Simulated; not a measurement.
# CsF6Mn, r2SCAN: a self-consistent calculation at fixed positions

Program: an electronic-structure code (development build), plane waves with its own PAW datasets. The cell is a known structure type with other elements put in, at an estimated volume. It was generated, and needn't be a real material.

## Input

Lengths are in Å, energies in eV and positions fractional. Keys for the starting density, mixing and convergence are left out.

```yaml
crystal:
  lattice:
    - [3.87829631, 2.23913704, 2.68282819]
    - [-3.87829631, 2.23913704, 2.68282819]
    - [0.0, -4.47827309, 2.68282819]
  atoms:
    - { symbol: Cs, position: [0.0, 0.0, 0.0] }
    - { symbol: F, position: [0.208, 0.5809, 0.3068] }
    - { symbol: F, position: [0.3068, 0.208, 0.5809] }
    - { symbol: F, position: [0.5809, 0.3068, 0.208] }
    - { symbol: F, position: [0.792, 0.4191, 0.6932] }
    - { symbol: F, position: [0.6932, 0.792, 0.4191] }
    - { symbol: F, position: [0.4191, 0.6932, 0.792] }
    - { symbol: Mn, position: [0.5, 0.5, 0.5], spin: -0.07 }
kpoints:
  mp_grid: { grid: [4, 4, 4], shift: [0.5, 0.5, 0.5] }
magnetization:
  spin_polarized: true
scf:
  occupations: { method: fermi_dirac }
  lower_state_search: "off"
hamiltonian:
  pseudopotentials: { kind: paw }
  xc: r2scan
basis:
  ecutwfc: 500
```

## Result

- Free energy: -14450.8845 eV per cell, -1806.3606 eV per atom (its zero depends on the PAW datasets)
- Valence electrons: 66
- Spin: collinear
- Total spin moment of the cell: about -2.0 μB

Electrons near each atom are the smooth valence density's integral over a sphere (radii in Å: Cs 1.40, F 0.96, Mn 1.40). The spheres may overlap, only waves up to 11 Å⁻¹ are summed, and the values aren't ionic charges. The spin moments are the program's own, from other spheres that don't overlap.

| Atom | Electrons | Spin moment, μB |
|---|---|---|
| Cs 1 | 6.68 | 0.01 |
| F 2 | 6.65 | 0.05 |
| F 3 | 6.65 | 0.05 |
| F 4 | 6.65 | 0.05 |
| F 5 | 6.65 | 0.05 |
| F 6 | 6.65 | 0.05 |
| F 7 | 6.65 | 0.05 |
| Mn 8 | 15.85 | -2.08 |

Long-wave Fourier components of the smooth valence density, as its integral over the cell times exp(-iG·r), in electrons:

| h k l | d, Å | Re | Im |
|---|---|---|---|
| 0 0 1 | 5.157 | -19.1 | 0.00 |
| 0 1 0 | 5.157 | -19.1 | 0.00 |
| 1 0 0 | 5.157 | -19.1 | 0.00 |
| 1 0 -1 | 3.878 | 15.4 | 0.00 |
| 1 -1 0 | 3.878 | 15.4 | 0.00 |
| 0 1 -1 | 3.878 | 15.4 | 0.00 |
| 0 1 1 | 3.452 | 14.7 | 0.00 |
| 1 0 1 | 3.452 | 14.7 | 0.00 |
| 1 1 0 | 3.452 | 14.7 | 0.00 |
| 1 -1 1 | 3.100 | -12.5 | 0.00 |
| 1 -1 -1 | 3.100 | -12.5 | 0.00 |
| 1 1 -1 | 3.100 | -12.5 | 0.00 |
| 1 1 1 | 2.683 | 18.2 | 0.00 |
| 0 0 2 | 2.579 | 0.27 | 0.00 |

This state isn't known to be the ground state.
